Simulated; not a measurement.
# B2, r2SCAN: a self-consistent calculation at fixed positions

Program: an electronic-structure code (development build), plane waves with its own PAW datasets. The system is an isolated atom, molecule or cluster in a periodic box.

## Input

Lengths are in Å, energies in eV and positions fractional. Keys for the starting density, mixing and convergence are left out.

```yaml
crystal:
  lattice:
    - [11.897532, 0.0, 0.0]
    - [0.0, 10.777045, 0.0]
    - [0.0, 0.0, 10.180598]
  atoms:
    - { symbol: B, position: [0.917251, 0.764249, 0.048265] }
    - { symbol: B, position: [0.022815, 0.783817, 0.86736] }
kpoints:
  mp_grid: { grid: [1, 1, 1], shift: [0.0, 0.0, 0.0] }
magnetization:
  spin_polarized: false
scf:
  occupations: { method: fermi_dirac, width: 0.0363 }
  lower_state_search: "off"
hamiltonian:
  pseudopotentials: { kind: paw }
  xc: r2scan
basis:
  ecutwfc: 500
```

## Result

- Free energy: -301.8606 eV per cell, -150.9303 eV per atom (its zero depends on the PAW datasets)
- Energy extrapolated to zero smearing: -301.8338 eV per cell
- Valence electrons: 6
- k-points at the start of the run: 1
- Spin: not polarised

Electrons near each atom are the smooth valence density's integral over a sphere (radii in Å: B 1.15). The spheres may overlap, only waves up to 11 Å⁻¹ are summed, and the values aren't ionic charges.

| Atom | Electrons |
|---|---|
| B 1 | 1.97 |
| B 2 | 1.97 |

Long-wave Fourier components of the smooth valence density, as its integral over the cell times exp(-iG·r), in electrons:

| h k l | d, Å | Re | Im |
|---|---|---|---|
| 1 0 0 | 11.898 | 5.19 | 0.99 |
| 0 1 0 | 10.777 | 0.84 | 5.52 |
| 0 0 1 | 10.181 | 4.31 | 1.17 |
| 1 1 0 | 7.987 | -0.18 | 4.79 |
| 1 -1 0 | 7.987 | 1.68 | -4.76 |
| 1 0 1 | 7.735 | 4.56 | 2.22 |
| 1 0 -1 | 7.735 | 2.83 | -0.22 |
| 0 1 1 | 7.401 | -0.50 | 4.35 |
| 0 1 -1 | 7.401 | 1.60 | 3.62 |
| 1 1 1 | 6.284 | -1.44 | 4.61 |
| 1 1 -1 | 6.284 | 0.54 | 2.33 |
| 1 -1 1 | 6.284 | 2.64 | -3.82 |
| 1 -1 -1 | 6.284 | 0.22 | -2.93 |
| 2 0 0 | 5.949 | 3.31 | 1.31 |

This state isn't known to be the ground state.
